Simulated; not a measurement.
# Ba3Cr2O8Si, RPBE: a self-consistent calculation at fixed positions

Program: an electronic-structure code (development build), plane waves with its own PAW datasets. The cell is a crystal's, with a point defect. It was generated, and needn't be a real material.

## Input

Lengths are in Å, energies in eV and positions fractional. Keys for the starting density, mixing and convergence are left out.

```yaml
crystal:
  lattice:
    - [5.994753, 0.060633, 0.000255]
    - [-2.944866, 5.209235, 0.021544]
    - [-2.979558, 1.747186, 7.241875]
  atoms:
    - { symbol: Ba, position: [0.003781, 0.000949, 0.996472] }
    - { symbol: Ba, position: [0.223108, 0.805337, 0.616601] }
    - { symbol: Ba, position: [0.794464, 0.201667, 0.381104] }
    - { symbol: Cr, position: [0.409139, 0.591713, 0.220942] }
    - { symbol: Cr, position: [0.598918, 0.394487, 0.776441] }
    - { symbol: O, position: [0.327573, 0.681494, 0.98529] }
    - { symbol: O, position: [0.674875, 0.337953, 0.008359] }
    - { symbol: O, position: [0.746983, 0.258636, 0.693525] }
    - { symbol: O, position: [0.740823, 0.778086, 0.699807] }
    - { symbol: O, position: [0.211793, 0.255821, 0.69331] }
    - { symbol: O, position: [0.268074, 0.734616, 0.308596] }
    - { symbol: O, position: [0.791407, 0.748551, 0.30303] }
    - { symbol: O, position: [0.250009, 0.224706, 0.30042] }
    - { symbol: Si, position: [0.533759, 0.987216, 0.054026] }
kpoints:
  mp_grid: { grid: [4, 4, 3], shift: [0.0, 0.5, 0.5] }
magnetization:
  spin_polarized: false
scf:
  occupations: { method: gaussian, width: 0.0337 }
  lower_state_search: "off"
hamiltonian:
  pseudopotentials: { kind: paw }
  xc: rpbe
basis:
  ecutwfc: 420
```

## Result

- Free energy: -29838.7041 eV per cell, -2131.3360 eV per atom (its zero depends on the PAW datasets)
- Energy extrapolated to zero smearing: -29838.6970 eV per cell
- Valence electrons: 110
- k-points at the start of the run: 24
- Spin: not polarised

Electrons near each atom are the smooth valence density's integral over a sphere (radii in Å: Ba 1.40, Cr 1.40, O 0.95, Si 1.40). The spheres may overlap, only waves up to 11 Å⁻¹ are summed, and the values aren't ionic charges.

| Atom | Electrons |
|---|---|
| Ba 1 | 7.43 |
| Ba 2 | 7.35 |
| Ba 3 | 7.38 |
| Cr 4 | 14.88 |
| Cr 5 | 14.59 |
| O 6 | 5.80 |
| O 7 | 5.83 |
| O 8 | 5.58 |
| O 9 | 5.55 |
| O 10 | 5.54 |
| O 11 | 5.57 |
| O 12 | 5.55 |
| O 13 | 5.59 |
| Si 14 | 4.52 |

Long-wave Fourier components of the smooth valence density, as its integral over the cell times exp(-iG·r), in electrons:

| h k l | d, Å | Re | Im |
|---|---|---|---|
| 0 0 1 | 7.235 | 3.39 | -0.70 |
| 1 0 0 | 5.106 | -15.8 | 0.72 |
| 0 1 0 | 5.083 | -10.1 | -0.43 |
| 1 -1 -1 | 5.023 | -17.8 | 0.64 |
| 0 1 1 | 4.733 | 12.0 | 0.66 |
| 1 0 -1 | 4.717 | 7.54 | 0.01 |
| 1 -1 0 | 4.651 | 5.86 | 1.28 |
| 1 0 1 | 3.780 | -20.8 | 1.15 |
| 0 1 -1 | 3.753 | -18.2 | 0.19 |
| 1 -1 -2 | 3.746 | -20.4 | -0.69 |
| 0 0 2 | 3.617 | -26.3 | -0.79 |
| 0 1 2 | 3.356 | 19.3 | 0.43 |
| 1 0 -2 | 3.338 | 17.4 | -2.07 |
| 1 -1 1 | 3.314 | 18.7 | -1.54 |

This state isn't known to be the ground state.
